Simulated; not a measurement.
# Au6In8Li2, PBE: a self-consistent calculation at fixed positions

Program: an electronic-structure code (development build), plane waves with its own PAW datasets. The cell is a known structure type with other elements put in, at an estimated volume. It was generated, and needn't be a real material.

## Input

Lengths are in Å, energies in eV and positions fractional. Keys for the starting density, mixing and convergence are left out.

```yaml
crystal:
  lattice:
    - [4.51623, 0.0, 0.0]
    - [-2.258115, 3.911171, 0.0]
    - [0.0, 0.0, 20.708915]
  atoms:
    - { symbol: Au, position: [0.3333, 0.6667, 0.34576] }
    - { symbol: Au, position: [0.6666, 0.3333, 0.84576] }
    - { symbol: In, position: [0.0, 0.0, 0.02937] }
    - { symbol: In, position: [0.0, 0.0, 0.52937] }
    - { symbol: Au, position: [0.0, 0.0, 0.16473] }
    - { symbol: Au, position: [0.0, 0.0, 0.66473] }
    - { symbol: Au, position: [0.3333, 0.6667, 0.48426] }
    - { symbol: Au, position: [0.6666, 0.3333, 0.98426] }
    - { symbol: In, position: [0.6667, 0.3333, 0.40817] }
    - { symbol: In, position: [0.3334, 0.6667, 0.90817] }
    - { symbol: In, position: [0.0, 0.0, 0.29581] }
    - { symbol: In, position: [0.0, 0.0, 0.79581] }
    - { symbol: In, position: [0.6667, 0.3333, 0.12513] }
    - { symbol: In, position: [0.3334, 0.6667, 0.62513] }
    - { symbol: Li, position: [0.3333, 0.6667, 0.211] }
    - { symbol: Li, position: [0.6666, 0.3333, 0.711] }
kpoints:
  mp_grid: { grid: [5, 5, 1], shift: [0.0, 0.0, 0.0] }
magnetization:
  spin_polarized: false
scf:
  occupations: { method: cold, width: 0.2904 }
  lower_state_search: "off"
hamiltonian:
  pseudopotentials: { kind: paw }
  xc: pbe
basis:
  ecutwfc: 420
```

## Result

- Free energy: -124092.6437 eV per cell, -7755.7902 eV per atom (its zero depends on the PAW datasets)
- Energy extrapolated to zero smearing: -124092.6388 eV per cell
- Valence electrons: 224
- k-points at the start of the run: 9
- Spin: not polarised

Electrons near each atom are the smooth valence density's integral over a sphere (radii in Å: Au 1.40, In 1.40, Li 1.40). The spheres may overlap, only waves up to 11 Å⁻¹ are summed, and the values aren't ionic charges.

| Atom | Electrons |
|---|---|
| Au 1 | 17.91 |
| Au 2 | 17.91 |
| In 3 | 11.47 |
| In 4 | 11.47 |
| Au 5 | 17.98 |
| Au 6 | 17.98 |
| Au 7 | 17.90 |
| Au 8 | 17.90 |
| In 9 | 11.37 |
| In 10 | 11.37 |
| In 11 | 11.47 |
| In 12 | 11.47 |
| In 13 | 11.50 |
| In 14 | 11.50 |
| Li 15 | 2.70 |
| Li 16 | 2.70 |

Long-wave Fourier components of the smooth valence density, as its integral over the cell times exp(-iG·r), in electrons:

| h k l | d, Å | Re | Im |
|---|---|---|---|
| 0 0 2 | 10.354 | 12.4 | 8.90 |
| 0 0 4 | 5.177 | -19.8 | 4.01 |
| 0 1 0 | 3.911 | 16.2 | 0.00 |
| 1 0 0 | 3.911 | 16.1 | 0.00 |
| 1 -1 0 | 3.911 | 16.1 | 0.00 |
| 0 1 1 | 3.843 | 6.28 | -34.9 |
| 0 1 -1 | 3.843 | -6.28 | -34.9 |
| 1 0 1 | 3.843 | -6.29 | 34.9 |
| 1 0 -1 | 3.843 | 6.27 | 34.9 |
| 1 -1 1 | 3.843 | 6.29 | -34.9 |
| 1 -1 -1 | 3.843 | -6.27 | -34.9 |
| 0 1 2 | 3.659 | -21.5 | -34.3 |
| 0 1 -2 | 3.659 | -21.5 | 34.3 |
| 1 0 2 | 3.659 | -21.5 | -34.3 |

This state isn't known to be the ground state.
